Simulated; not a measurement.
# Si4S4Hf4, r2SCAN: a self-consistent calculation at fixed positions

Program: an electronic-structure code (development build), plane waves with its own PAW datasets. The cell is a slab in vacuum. It was generated, and needn't be a real material.

## Input

Lengths are in Å, energies in eV and positions fractional. Keys for the starting density, mixing and convergence are left out.

```yaml
crystal:
  lattice:
    - [3.634383, 0.0, 0.0]
    - [0.23135, 7.973623, 0.0]
    - [0.0, 0.0, 22.46460493]
  atoms:
    - { symbol: Si, position: [0.030531, 0.009386, 0.378373] }
    - { symbol: Si, position: [0.966308, 0.954733, 0.52615608] }
    - { symbol: Si, position: [0.491432, 0.005268, 0.45624981] }
    - { symbol: Si, position: [0.462112, 0.987634, 0.61032734] }
    - { symbol: S, position: [0.459093, 0.639901, 0.38242895] }
    - { symbol: S, position: [0.50525, 0.571405, 0.53407827] }
    - { symbol: S, position: [0.998813, 0.353986, 0.45735605] }
    - { symbol: S, position: [0.982248, 0.353701, 0.6171366] }
    - { symbol: Hf, position: [0.517249, 0.262683, 0.39076774] }
    - { symbol: Hf, position: [0.508433, 0.293257, 0.53323241] }
    - { symbol: Hf, position: [0.00293, 0.737036, 0.45103928] }
    - { symbol: Hf, position: [0.966249, 0.756688, 0.621627] }
kpoints:
  mp_grid: { grid: [5, 3, 1], shift: [0.5, 0.0, 0.0] }
magnetization:
  spin_polarized: false
scf:
  occupations: { method: fermi_dirac }
  lower_state_search: "off"
hamiltonian:
  pseudopotentials: { kind: paw }
  xc: r2scan
efield:
  axis: 3
  dipole_correction: true
basis:
  ecutwfc: 500
```

## Result

- Free energy: -69115.9828 eV per cell, -5759.6652 eV per atom (its zero depends on the PAW datasets)
- Energy extrapolated to zero smearing: -69115.9152 eV per cell
- Valence electrons: 144
- k-points at the start of the run: 8
- Spin: not polarised

Electrons near each atom are the smooth valence density's integral over a sphere (radii in Å: Si 1.40, S 1.32, Hf 1.40). The spheres may overlap, only waves up to 11 Å⁻¹ are summed, and the values aren't ionic charges.

| Atom | Electrons |
|---|---|
| Si 1 | 3.35 |
| Si 2 | 3.70 |
| Si 3 | 3.78 |
| Si 4 | 3.30 |
| S 5 | 5.42 |
| S 6 | 5.56 |
| S 7 | 5.69 |
| S 8 | 5.26 |
| Hf 9 | 24.10 |
| Hf 10 | 24.19 |
| Hf 11 | 24.12 |
| Hf 12 | 23.82 |

Long-wave Fourier components of the smooth valence density, as the integral over the cell of the density times exp(-iG·r), in electrons:

| h k l | d, Å | Re | Im |
|---|---|---|---|
| 0 0 1 | 22.465 | -122 | -1.91 |
| 0 0 2 | 11.232 | 67.9 | 5.12 |
| 0 1 0 | 7.974 | -10.8 | -0.37 |
| 0 1 1 | 7.514 | -5.49 | 2.60 |
| 0 1 -1 | 7.514 | 26.2 | 1.55 |
| 0 0 3 | 7.488 | -9.78 | -9.25 |
| 0 1 2 | 6.502 | 10.2 | -6.26 |
| 0 1 -2 | 6.502 | -28.1 | -5.38 |
| 0 0 4 | 5.616 | -26.7 | 12.0 |
| 0 1 3 | 5.458 | 1.65 | 7.94 |
| 0 1 -3 | 5.458 | 11.7 | 9.24 |
| 0 1 4 | 4.591 | -25.1 | -5.57 |
| 0 1 -4 | 4.591 | 17.2 | -10.8 |
| 0 0 5 | 4.493 | 32.0 | -10.4 |

This state isn't known to be the ground state.
